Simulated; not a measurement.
# Cu2Rh4S8, r2SCAN: a self-consistent calculation at fixed positions

Program: an electronic-structure code (development build), plane waves with its own PAW datasets. The cell is strained, with displaced atoms. It was generated, and needn't be a real material.

## Input

Lengths are in Å, energies in eV and positions fractional. Keys for the starting density, mixing and convergence are left out.

```yaml
crystal:
  lattice:
    - [0.104589, 4.77899, 5.054671]
    - [4.861853, 0.10374, 5.05552]
    - [4.855557, 4.773544, 0.110036]
  atoms:
    - { symbol: Cu, position: [0.992577, 0.99868, 0.003004] }
    - { symbol: Cu, position: [0.256616, 0.252092, 0.251718] }
    - { symbol: Rh, position: [0.622369, 0.632734, 0.624264] }
    - { symbol: Rh, position: [0.124792, 0.626389, 0.631484] }
    - { symbol: Rh, position: [0.630665, 0.626273, 0.118257] }
    - { symbol: Rh, position: [0.623442, 0.124403, 0.631515] }
    - { symbol: S, position: [0.389886, 0.374551, 0.385531] }
    - { symbol: S, position: [0.411357, 0.861056, 0.861884] }
    - { symbol: S, position: [0.388419, 0.386009, 0.845092] }
    - { symbol: S, position: [0.870525, 0.405178, 0.864647] }
    - { symbol: S, position: [0.846769, 0.379331, 0.384205] }
    - { symbol: S, position: [0.86513, 0.867486, 0.856917] }
    - { symbol: S, position: [0.381414, 0.848937, 0.386845] }
    - { symbol: S, position: [0.869678, 0.870324, 0.392052] }
kpoints:
  mp_grid: { grid: [3, 3, 3], shift: [0.0, 0.5, 0.5] }
magnetization:
  spin_polarized: false
scf:
  occupations: { method: fermi_dirac }
  lower_state_search: "off"
hamiltonian:
  pseudopotentials: { kind: paw }
  xc: r2scan
basis:
  ecutwfc: 500
```

## Result

- Free energy: -46177.5042 eV per cell, -3298.3932 eV per atom (its zero depends on the PAW datasets)
- Energy extrapolated to zero smearing: -46177.3734 eV per cell
- Valence electrons: 154
- k-points at the start of the run: 14
- Spin: not polarised

Electrons near each atom are the smooth valence density's integral over a sphere (radii in Å: Cu 1.40, Rh 1.40, S 1.32). The spheres may overlap, only waves up to 11 Å⁻¹ are summed, and the values aren't ionic charges.

| Atom | Electrons |
|---|---|
| Cu 1 | 18.85 |
| Cu 2 | 18.87 |
| Rh 3 | 16.68 |
| Rh 4 | 16.71 |
| Rh 5 | 16.72 |
| Rh 6 | 16.79 |
| S 7 | 5.56 |
| S 8 | 5.65 |
| S 9 | 5.61 |
| S 10 | 5.60 |
| S 11 | 5.56 |
| S 12 | 5.69 |
| S 13 | 5.58 |
| S 14 | 5.57 |

Long-wave Fourier components of the smooth valence density, as its integral over the cell times exp(-iG·r), in electrons:

| h k l | d, Å | Re | Im |
|---|---|---|---|
| 1 1 1 | 5.710 | -5.24 | -4.85 |
| 1 0 0 | 5.548 | -6.34 | 6.75 |
| 0 1 0 | 5.547 | -4.83 | 6.18 |
| 0 0 1 | 5.544 | -4.82 | 6.61 |
| 1 1 0 | 4.998 | -0.97 | 1.94 |
| 0 1 1 | 4.805 | -2.02 | 0.18 |
| 1 0 1 | 4.723 | 0.37 | 1.28 |
| 1 2 1 | 3.503 | 31.2 | -0.12 |
| 2 1 1 | 3.471 | 31.1 | -0.78 |
| 1 0 -1 | 3.426 | 31.0 | 2.09 |
| 1 1 2 | 3.403 | 30.9 | -3.55 |
| 0 1 -1 | 3.396 | 30.9 | 0.75 |
| 1 -1 0 | 3.334 | 30.7 | 0.41 |
| 2 2 1 | 3.031 | 26.7 | -28.2 |

This state isn't known to be the ground state.
